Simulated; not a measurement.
# Zr2Os4, LDA with spin-orbit coupling: a self-consistent calculation at fixed positions

Program: an electronic-structure code (development build), plane waves with its own PAW datasets. The cell is a known structure type with other elements put in, at an estimated volume. It was generated, and needn't be a real material.

## Input

Lengths are in Å, energies in eV and positions fractional. Keys for the starting density, mixing and convergence are left out.

```yaml
crystal:
  lattice:
    - [0.0, 3.603644, 3.603644]
    - [3.603644, 0.0, 3.603644]
    - [3.603644, 3.603644, 0.0]
  atoms:
    - { symbol: Zr, position: [0.0, 0.0, 0.0] }
    - { symbol: Zr, position: [0.25, 0.25, 0.25] }
    - { symbol: Os, position: [0.625, 0.625, 0.625], spin: 2, spin_axis: [0.70711, 0.70711, 0.0] }
    - { symbol: Os, position: [0.125, 0.625, 0.625], spin: 2, spin_axis: [0.70711, 0.70711, 0.0] }
    - { symbol: Os, position: [0.625, 0.625, 0.125], spin: 2, spin_axis: [0.70711, 0.70711, 0.0] }
    - { symbol: Os, position: [0.625, 0.125, 0.625], spin: 2, spin_axis: [0.70711, 0.70711, 0.0] }
kpoints:
  mp_grid: { grid: [4, 4, 4], shift: [0.0, 0.0, 0.0] }
magnetization:
  noncollinear: true
  spin_orbit: true
scf:
  occupations: { method: fermi_dirac }
hamiltonian:
  pseudopotentials: { kind: paw_fr }
  xc: lda
basis:
  ecutwfc: 420
```

## Result

- Free energy: -52745.0621 eV per cell, -8790.8437 eV per atom (its zero depends on the PAW datasets)
- Energy extrapolated to zero smearing: -52744.9844 eV per cell
- Valence electrons: 88
- k-points at the start of the run: 18
- Spin: spinor wavefunctions, with every site's spin moment under 0.01 μB

Electrons near each atom are the smooth valence density's integral over a sphere (radii in Å: Zr 1.40, Os 1.40). The spheres may overlap, only waves up to 11 Å⁻¹ are summed, and the values aren't ionic charges.

| Atom | Electrons |
|---|---|
| Zr 1 | 10.23 |
| Zr 2 | 10.23 |
| Os 3 | 15.41 |
| Os 4 | 15.41 |
| Os 5 | 15.41 |
| Os 6 | 15.41 |

Long-wave Fourier components of the smooth valence density, as the integral over the cell of the density times exp(-iG·r), in electrons:

| h k l | d, Å | Re | Im |
|---|---|---|---|
| 0 1 0 | 4.161 | -8.55 | 8.55 |
| 1 0 0 | 4.161 | -8.55 | 8.55 |
| 0 0 1 | 4.161 | -8.55 | 8.55 |
| 1 1 1 | 4.161 | -8.55 | -8.55 |
| 1 -1 0 | 2.548 | 9.47 | 0.00 |
| 0 1 -1 | 2.548 | 9.47 | 0.00 |
| 1 0 -1 | 2.548 | 9.47 | 0.00 |
| 1 2 1 | 2.548 | 9.47 | 0.00 |
| 2 1 1 | 2.548 | 9.47 | 0.00 |
| 1 1 2 | 2.548 | 9.47 | 0.00 |
| 0 2 1 | 2.173 | 12.0 | 12.0 |
| 1 2 0 | 2.173 | 12.0 | 12.0 |
| 1 -1 1 | 2.173 | 12.0 | -12.0 |
| 1 -1 -1 | 2.173 | 12.0 | 12.0 |

This state isn't known to be the ground state.
